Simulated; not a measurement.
# RbF3V, a composed functional: a self-consistent calculation at fixed positions

Program: an electronic-structure code (development build), plane waves with its own PAW datasets. The cell is strained, with displaced atoms. It was generated, and needn't be a real material.

## Input

Lengths are in Å, energies in eV and positions fractional. Keys for the starting density, mixing and convergence are left out.

```yaml
crystal:
  lattice:
    - [4.051884, 0.001152, -0.053849]
    - [0.001152, 4.177206, -0.031083]
    - [-0.053849, -0.031083, 4.095433]
  atoms:
    - { symbol: Rb, position: [0.009942, 0.996684, 0.970257] }
    - { symbol: F, position: [0.533254, 0.48135, 0.033308] }
    - { symbol: F, position: [0.015481, 0.504232, 0.564858] }
    - { symbol: F, position: [0.501382, 0.018724, 0.519781] }
    - { symbol: V, position: [0.484413, 0.473044, 0.499883], spin: 2.0 }
kpoints:
  mp_grid: { grid: [5, 4, 5], shift: [0, 0, 0] }
magnetization:
  spin_polarized: true
scf:
  occupations: { method: fermi_dirac }
hamiltonian:
  pseudopotentials: { kind: paw }
  xc:
    exchange: pbe
    correlation: pbe
    exx: { coeff: 0.47, omega: 0.176 }
basis:
  ecutwfc: 420
```

## Result

- Free energy: -8614.0325 eV per cell, -1722.8065 eV per atom (its zero depends on the PAW datasets)
- Energy extrapolated to zero smearing: -8614.0325 eV per cell
- Valence electrons: 43
- k-points at the start of the run: 51
- Spin: collinear
- Total spin moment of the cell: about 3.0 μB

Electrons near each atom are the smooth valence density's integral over a sphere (radii in Å: Rb 1.40, F 0.96, V 1.40). The spheres may overlap, only waves up to 11 Å⁻¹ are summed, and the values aren't ionic charges. The spin moments are the program's own, from other spheres that don't overlap.

| Atom | Electrons | Spin moment, μB |
|---|---|---|
| Rb 1 | 7.51 | 0.00 |
| F 2 | 6.84 | 0.03 |
| F 3 | 6.84 | 0.03 |
| F 4 | 6.84 | 0.03 |
| V 5 | 12.61 | 2.14 |

Long-wave Fourier components of the smooth valence density, as its integral over the cell times exp(-iG·r), in electrons:

| h k l | d, Å | Re | Im |
|---|---|---|---|
| 0 1 0 | 4.177 | -10.3 | -2.89 |
| 0 0 1 | 4.094 | -10.1 | 3.01 |
| 1 0 0 | 4.051 | -10.3 | -0.58 |
| 0 1 -1 | 2.946 | 6.60 | 0.97 |
| 1 0 -1 | 2.918 | 6.87 | -1.24 |
| 1 1 0 | 2.908 | 6.51 | 2.90 |
| 1 -1 0 | 2.908 | 6.49 | -2.90 |
| 0 1 1 | 2.902 | 6.21 | 1.75 |
| 1 0 1 | 2.842 | 7.60 | 5.40 |
| 1 1 -1 | 2.405 | 10.2 | -0.65 |
| 1 -1 -1 | 2.380 | 9.61 | 1.90 |
| 1 -1 1 | 2.361 | 8.85 | -3.92 |
| 1 1 1 | 2.339 | 9.17 | -6.44 |
| 0 2 0 | 2.088 | 20.4 | 1.88 |

This state isn't known to be the ground state.
